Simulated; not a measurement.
# Cr2Br4, PBE with spin-orbit coupling: a self-consistent calculation at fixed positions

Program: an electronic-structure code (development build), plane waves with its own PAW datasets. The cell is a known structure type with other elements put in, then strained and with its atoms displaced. It was generated, and needn't be a real material.

## Input

Lengths are in Å, energies in eV and positions fractional. Keys for the starting density, mixing and convergence are left out.

```yaml
crystal:
  lattice:
    - [6.276771, 0.030817, -0.0679]
    - [0.03417, 7.004449, 0.050497]
    - [-0.039644, 0.02659, 3.64439]
  atoms:
    - { symbol: Cr, position: [0.987575, 0.015376, 0.037328] }
    - { symbol: Cr, position: [0.487516, 0.480508, 0.434684] }
    - { symbol: Br, position: [0.301924, 0.367222, 0.963489] }
    - { symbol: Br, position: [0.69443, 0.628637, 0.008128] }
    - { symbol: Br, position: [0.776188, 0.146237, 0.536944] }
    - { symbol: Br, position: [0.229328, 0.853128, 0.471351] }
kpoints:
  mp_grid: { grid: [3, 3, 5], shift: [0.0, 0.0, 0.0] }
magnetization:
  noncollinear: true
  spin_orbit: true
scf:
  occupations: { method: fermi_dirac }
hamiltonian:
  pseudopotentials: { kind: paw_fr }
  xc: pbe
basis:
  ecutwfc: 420
```

## Result

- Free energy: -17888.8225 eV per cell, -2981.4704 eV per atom (its zero depends on the PAW datasets)
- Energy extrapolated to zero smearing: -17888.5719 eV per cell
- Valence electrons: 56
- k-points at the start of the run: 23
- Spin: spinor wavefunctions, with every site's spin moment under 0.01 μB

Electrons near each atom are the smooth valence density's integral over a sphere (radii in Å: Cr 1.40, Br 1.40). The spheres may overlap, only waves up to 11 Å⁻¹ are summed, and the values aren't ionic charges.

| Atom | Electrons |
|---|---|
| Cr 1 | 13.11 |
| Cr 2 | 13.51 |
| Br 3 | 6.28 |
| Br 4 | 6.18 |
| Br 5 | 6.16 |
| Br 6 | 6.09 |

Long-wave Fourier components of the smooth valence density, as its integral over the cell times exp(-iG·r), in electrons:

| h k l | d, Å | Re | Im |
|---|---|---|---|
| 0 1 0 | 7.004 | -0.88 | -2.83 |
| 1 0 0 | 6.275 | -2.12 | -0.09 |
| 1 1 0 | 4.697 | 26.9 | 1.81 |
| 1 -1 0 | 4.651 | 24.9 | 1.58 |
| 0 0 1 | 3.643 | 0.62 | -5.79 |
| 0 2 0 | 3.502 | 17.6 | 0.50 |
| 0 1 1 | 3.252 | 11.2 | 1.50 |
| 0 1 -1 | 3.213 | 9.16 | -1.21 |
| 1 0 -1 | 3.181 | 15.8 | 0.08 |
| 2 0 0 | 3.138 | 8.48 | 3.15 |
| 1 0 1 | 3.122 | 14.5 | 3.04 |
| 1 2 0 | 3.071 | 11.5 | -4.03 |
| 1 -2 0 | 3.045 | -11.4 | 4.39 |
| 1 -1 -1 | 2.905 | 9.67 | 7.33 |

A later search on this cell and these settings reached a state 633 meV per atom lower, so the state above isn't the ground state.
